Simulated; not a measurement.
# NdSi2CoRu, PBE: a self-consistent calculation at fixed positions

Program: an electronic-structure code (development build), plane waves with its own PAW datasets. The cell is a crystal's, with a point defect. It was generated, and needn't be a real material.

## Input

Lengths are in Å, energies in eV and positions fractional. Keys for the starting density, mixing and convergence are left out.

```yaml
crystal:
  lattice:
    - [0.041031, 4.136544, -0.007437]
    - [4.159428, 0.041031, -0.019405]
    - [2.122804, 2.09744, -4.900398]
  atoms:
    - { symbol: Nd, position: [0.994995, 0.984927, 0.002282] }
    - { symbol: Si, position: [0.385901, 0.36817, 0.259096] }
    - { symbol: Si, position: [0.600441, 0.643561, 0.760761] }
    - { symbol: Co, position: [0.76115, 0.227418, 0.485837] }
    - { symbol: Ru, position: [0.253641, 0.756166, 0.50702] }
kpoints:
  mp_grid: { grid: [5, 5, 4], shift: [0.0, 0.0, 0.5] }
magnetization:
  spin_polarized: false
scf:
  occupations: { method: fermi_dirac }
  lower_state_search: "off"
hamiltonian:
  pseudopotentials: { kind: paw }
  xc: pbe
basis:
  ecutwfc: 420
```

## Result

- Free energy: -19609.5739 eV per cell, -3921.9148 eV per atom (its zero depends on the PAW datasets)
- Energy extrapolated to zero smearing: -19609.2920 eV per cell
- Valence electrons: 55
- k-points at the start of the run: 50
- Spin: not polarised

Electrons near each atom are the smooth valence density's integral over a sphere (radii in Å: Nd 1.40, Si 1.40, Co 1.39, Ru 1.40). The spheres may overlap, only waves up to 11 Å⁻¹ are summed, and the values aren't ionic charges.

| Atom | Electrons |
|---|---|
| Nd 1 | 11.53 |
| Si 2 | 3.81 |
| Si 3 | 3.76 |
| Co 4 | 16.85 |
| Ru 5 | 15.37 |

Long-wave Fourier components of the smooth valence density, as its integral over the cell times exp(-iG·r), in electrons:

| h k l | d, Å | Re | Im |
|---|---|---|---|
| 0 0 1 | 4.887 | -17.9 | -0.91 |
| 0 1 1 | 3.840 | 1.43 | 3.04 |
| 0 1 0 | 3.814 | 8.49 | -1.37 |
| 1 0 1 | 3.814 | 7.22 | -2.23 |
| 1 0 0 | 3.804 | 6.28 | 2.52 |
| 1 1 1 | 2.962 | -13.5 | -0.40 |
| 1 -1 0 | 2.904 | -13.4 | 2.25 |
| 0 1 2 | 2.576 | 10.7 | -2.58 |
| 1 0 2 | 2.563 | 3.98 | 3.26 |
| 1 0 -1 | 2.555 | 3.90 | -2.88 |
| 0 1 -1 | 2.553 | 5.47 | 3.91 |
| 1 1 2 | 2.543 | 24.1 | 2.11 |
| 1 1 0 | 2.523 | 24.4 | 0.95 |
| 1 -1 -1 | 2.501 | 23.9 | -3.10 |

This state isn't known to be the ground state.
